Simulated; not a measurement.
# CuO6GeBa2, LDA: a self-consistent calculation at fixed positions

Program: an electronic-structure code (development build), plane waves with its own PAW datasets. The cell is a crystal's, with a point defect. It was generated, and needn't be a real material.

## Input

Lengths are in Å, energies in eV and positions fractional. Keys for the starting density, mixing and convergence are left out.

```yaml
crystal:
  lattice:
    - [0.004213, 5.461685, -0.000142]
    - [5.464661, 0.004213, 0.002485]
    - [2.732516, 2.733059, -4.22856]
  atoms:
    - { symbol: Cu, position: [0.007773, 0.994323, 0.986815] }
    - { symbol: O, position: [0.239814, 0.265643, 0.010434] }
    - { symbol: O, position: [0.260108, 0.776217, 0.005151] }
    - { symbol: O, position: [0.749153, 0.729078, 0.999563] }
    - { symbol: O, position: [0.762467, 0.251434, 0.970524] }
    - { symbol: Ge, position: [0.503084, 0.518536, 0.983963] }
    - { symbol: O, position: [0.286358, 0.277945, 0.465156] }
    - { symbol: O, position: [0.733987, 0.732732, 0.538286] }
    - { symbol: Ba, position: [0.741941, 0.254198, 0.516791] }
    - { symbol: Ba, position: [0.262262, 0.767826, 0.474373] }
kpoints:
  mp_grid: { grid: [4, 4, 4], shift: [0.0, 0.5, 0.0] }
magnetization:
  spin_polarized: true
  magnetic_field: 87.24
scf:
  occupations: { method: fermi_dirac }
hamiltonian:
  pseudopotentials: { kind: paw }
  xc: lda
basis:
  ecutwfc: 420
```

## Result

- Free energy: -25664.5792 eV per cell, -2566.4579 eV per atom (its zero depends on the PAW datasets)
- Energy extrapolated to zero smearing: -25664.4553 eV per cell
- Valence electrons: 89
- k-points at the start of the run: 32
- Spin: collinear
- Total spin moment of the cell: about 0.3 μB

Electrons near each atom are the smooth valence density's integral over a sphere (radii in Å: Cu 1.40, O 0.95, Ge 1.40, Ba 1.40). The spheres may overlap, only waves up to 11 Å⁻¹ are summed, and the values aren't ionic charges. The spin moments are the program's own, from other spheres that don't overlap.

| Atom | Electrons | Spin moment, μB |
|---|---|---|
| Cu 1 | 19.10 | 0.04 |
| O 2 | 5.59 | 0.04 |
| O 3 | 5.65 | 0.02 |
| O 4 | 5.64 | 0.03 |
| O 5 | 5.57 | 0.05 |
| Ge 6 | 14.15 | 0.00 |
| O 7 | 5.57 | 0.06 |
| O 8 | 5.61 | 0.03 |
| Ba 9 | 7.42 | 0.00 |
| Ba 10 | 7.39 | 0.00 |

Long-wave Fourier components of the smooth valence density, as its integral over the cell times exp(-iG·r), in electrons:

| h k l | d, Å | Re | Im |
|---|---|---|---|
| 0 1 0 | 4.592 | 3.79 | 1.84 |
| 1 0 1 | 4.589 | 2.48 | -0.36 |
| 1 0 0 | 4.588 | 2.98 | -0.45 |
| 0 1 1 | 4.588 | 5.57 | 2.11 |
| 0 0 1 | 4.230 | 26.6 | 2.72 |
| 1 1 1 | 3.866 | 26.2 | -0.83 |
| 1 -1 0 | 3.860 | 26.3 | -1.15 |
| 1 1 0 | 2.854 | 21.0 | -2.95 |
| 1 1 2 | 2.853 | 20.4 | 3.67 |
| 1 -1 1 | 2.852 | 20.7 | 1.76 |
| 1 -1 -1 | 2.850 | 20.8 | -1.12 |
| 0 2 1 | 2.732 | 20.4 | 0.43 |
| 2 0 1 | 2.731 | 20.0 | -0.55 |
| 0 1 -1 | 2.507 | 5.95 | 1.28 |

This state isn't known to be the ground state.
